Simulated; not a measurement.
# As4KBrO6, r2SCAN: a self-consistent calculation at fixed positions

Program: an electronic-structure code (development build), plane waves with its own PAW datasets. The cell is a known structure type with other elements put in, at an estimated volume, with no exact symmetry. It was generated, and needn't be a real material.

## Input

Lengths are in Å, energies in eV and positions fractional. Keys for the starting density, mixing and convergence are left out.

```yaml
crystal:
  lattice:
    - [5.33780926, 0.01362125, 0.05548882]
    - [-2.65710823, 4.54088282, 0.02230736]
    - [0.09395489, 0.09785984, 9.02150579]
  atoms:
    - { symbol: As, position: [0.314395, 0.683623, 0.279492] }
    - { symbol: As, position: [0.656578, 0.331978, 0.293063] }
    - { symbol: As, position: [0.31045, 0.639133, 0.70017] }
    - { symbol: As, position: [0.648552, 0.378948, 0.715219] }
    - { symbol: K, position: [0.967531, 0.961261, 0.976949] }
    - { symbol: Br, position: [0.997865, 0.016814, 0.508309] }
    - { symbol: O, position: [0.513199, 0.482071, 0.184294] }
    - { symbol: O, position: [0.975167, 0.502383, 0.191271] }
    - { symbol: O, position: [0.468776, 0.986405, 0.190252] }
    - { symbol: O, position: [0.511347, 0.506962, 0.804828] }
    - { symbol: O, position: [0.509952, 0.039462, 0.808119] }
    - { symbol: O, position: [0.997066, 0.476628, 0.803503] }
kpoints:
  mp_grid: { grid: [4, 4, 2], shift: [0.5, 0.5, 0.5] }
magnetization:
  spin_polarized: false
scf:
  occupations: { method: fermi_dirac }
  lower_state_search: "off"
hamiltonian:
  pseudopotentials: { kind: paw }
  xc: r2scan
basis:
  ecutwfc: 500
```

## Result

- Free energy: -27202.0007 eV per cell, -2266.8334 eV per atom (its zero depends on the PAW datasets)
- Energy extrapolated to zero smearing: -27202.0007 eV per cell
- Valence electrons: 112
- k-points at the start of the run: 16
- Spin: not polarised

Electrons near each atom are the smooth valence density's integral over a sphere (radii in Å: As 1.40, K 1.40, Br 1.40, O 0.95). The spheres may overlap, only waves up to 11 Å⁻¹ are summed, and the values aren't ionic charges.

| Atom | Electrons |
|---|---|
| As 1 | 15.56 |
| As 2 | 15.62 |
| As 3 | 14.85 |
| As 4 | 16.61 |
| K 5 | 7.79 |
| Br 6 | 6.07 |
| O 7 | 5.83 |
| O 8 | 5.91 |
| O 9 | 6.01 |
| O 10 | 6.26 |
| O 11 | 5.75 |
| O 12 | 5.87 |

Long-wave Fourier components of the smooth valence density, as its integral over the cell times exp(-iG·r), in electrons:

| h k l | d, Å | Re | Im |
|---|---|---|---|
| 0 0 1 | 9.018 | 0.41 | 1.50 |
| 1 0 0 | 4.612 | -22.5 | 0.00 |
| 1 -1 0 | 4.593 | -20.1 | -6.06 |
| 0 1 0 | 4.547 | -26.8 | 0.53 |
| 0 0 2 | 4.509 | -54.2 | -1.07 |
| 1 0 1 | 4.156 | 2.34 | 3.08 |
| 1 -1 1 | 4.104 | 1.40 | 6.03 |
| 0 1 1 | 4.096 | 6.17 | -3.10 |
| 1 -1 -1 | 4.082 | 5.22 | -8.64 |
| 1 0 -1 | 4.059 | 4.04 | 1.36 |
| 0 1 -1 | 4.025 | 3.13 | 5.17 |
| 1 0 2 | 3.272 | 28.8 | 4.01 |
| 0 1 2 | 3.237 | 38.9 | 5.82 |
| 1 -1 2 | 3.229 | 32.7 | 4.16 |

This state isn't known to be the ground state.
